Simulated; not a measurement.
# Sb4As2S4, r2SCAN: a self-consistent calculation at fixed positions

Program: an electronic-structure code (development build), plane waves with its own PAW datasets. The cell is a slab in vacuum. It was generated, and needn't be a real material.

## Input

Lengths are in Å, energies in eV and positions fractional. Keys for the starting density, mixing and convergence are left out.

```yaml
crystal:
  lattice:
    - [5.695, 0.0, 0.0]
    - [-1.445715, -3.742091, 0.0]
    - [0.0, 0.0, 19.57066]
  atoms:
    - { symbol: Sb, position: [0.743034, 0.093251, 0.184543] }
    - { symbol: Sb, position: [0.235699, 0.313216, 0.4043] }
    - { symbol: Sb, position: [0.185355, 0.841852, 0.062782] }
    - { symbol: Sb, position: [0.779536, 0.672384, 0.50995] }
    - { symbol: As, position: [0.745626, 0.617403, 0.27281] }
    - { symbol: As, position: [0.21434, 0.854869, 0.286166] }
    - { symbol: S, position: [0.138271, 0.33434, 0.161379] }
    - { symbol: S, position: [0.860283, 0.141613, 0.414657] }
    - { symbol: S, position: [0.700264, 0.582513, 0.054242] }
    - { symbol: S, position: [0.229696, 0.853904, 0.517263] }
kpoints:
  mp_grid: { grid: [4, 5, 1], shift: [0.0, 0.5, 0.0] }
magnetization:
  spin_polarized: false
scf:
  occupations: { method: methfessel_paxton, width: 0.0246 }
  lower_state_search: "off"
hamiltonian:
  pseudopotentials: { kind: paw }
  xc: r2scan
basis:
  ecutwfc: 500
```

## Result

- Free energy: -39345.3188 eV per cell, -3934.5319 eV per atom (its zero depends on the PAW datasets)
- Energy extrapolated to zero smearing: -39345.3190 eV per cell
- Valence electrons: 114
- k-points at the start of the run: 11
- Spin: not polarised

Electrons near each atom are the smooth valence density's integral over a sphere (radii in Å: Sb 1.40, As 1.40, S 1.32). The spheres may overlap, only waves up to 11 Å⁻¹ are summed, and the values aren't ionic charges.

| Atom | Electrons |
|---|---|
| Sb 1 | 13.32 |
| Sb 2 | 13.40 |
| Sb 3 | 12.77 |
| Sb 4 | 12.92 |
| As 5 | 14.02 |
| As 6 | 13.79 |
| S 7 | 5.48 |
| S 8 | 5.73 |
| S 9 | 5.13 |
| S 10 | 5.27 |

Long-wave Fourier components of the smooth valence density, as its integral over the cell times exp(-iG·r), in electrons:

| h k l | d, Å | Re | Im |
|---|---|---|---|
| 0 0 1 | 19.571 | -15.1 | -65.0 |
| 0 0 2 | 9.785 | 2.67 | -3.34 |
| 0 0 3 | 6.524 | -9.86 | -3.36 |
| 1 0 0 | 5.312 | 15.1 | 1.06 |
| 1 0 1 | 5.127 | -1.76 | -9.62 |
| 1 0 -1 | 5.127 | -3.08 | 5.49 |
| 0 0 4 | 4.893 | 19.8 | -10.8 |
| 1 0 2 | 4.669 | 14.3 | -7.56 |
| 1 0 -2 | 4.669 | -7.36 | -6.80 |
| 1 0 3 | 4.119 | -21.6 | -25.1 |
| 1 0 -3 | 4.119 | 18.3 | -16.2 |
| 0 0 5 | 3.914 | -11.5 | -16.4 |
| 1 -1 0 | 3.764 | 6.69 | -16.9 |
| 0 1 0 | 3.742 | 3.39 | 17.9 |

This state isn't known to be the ground state.
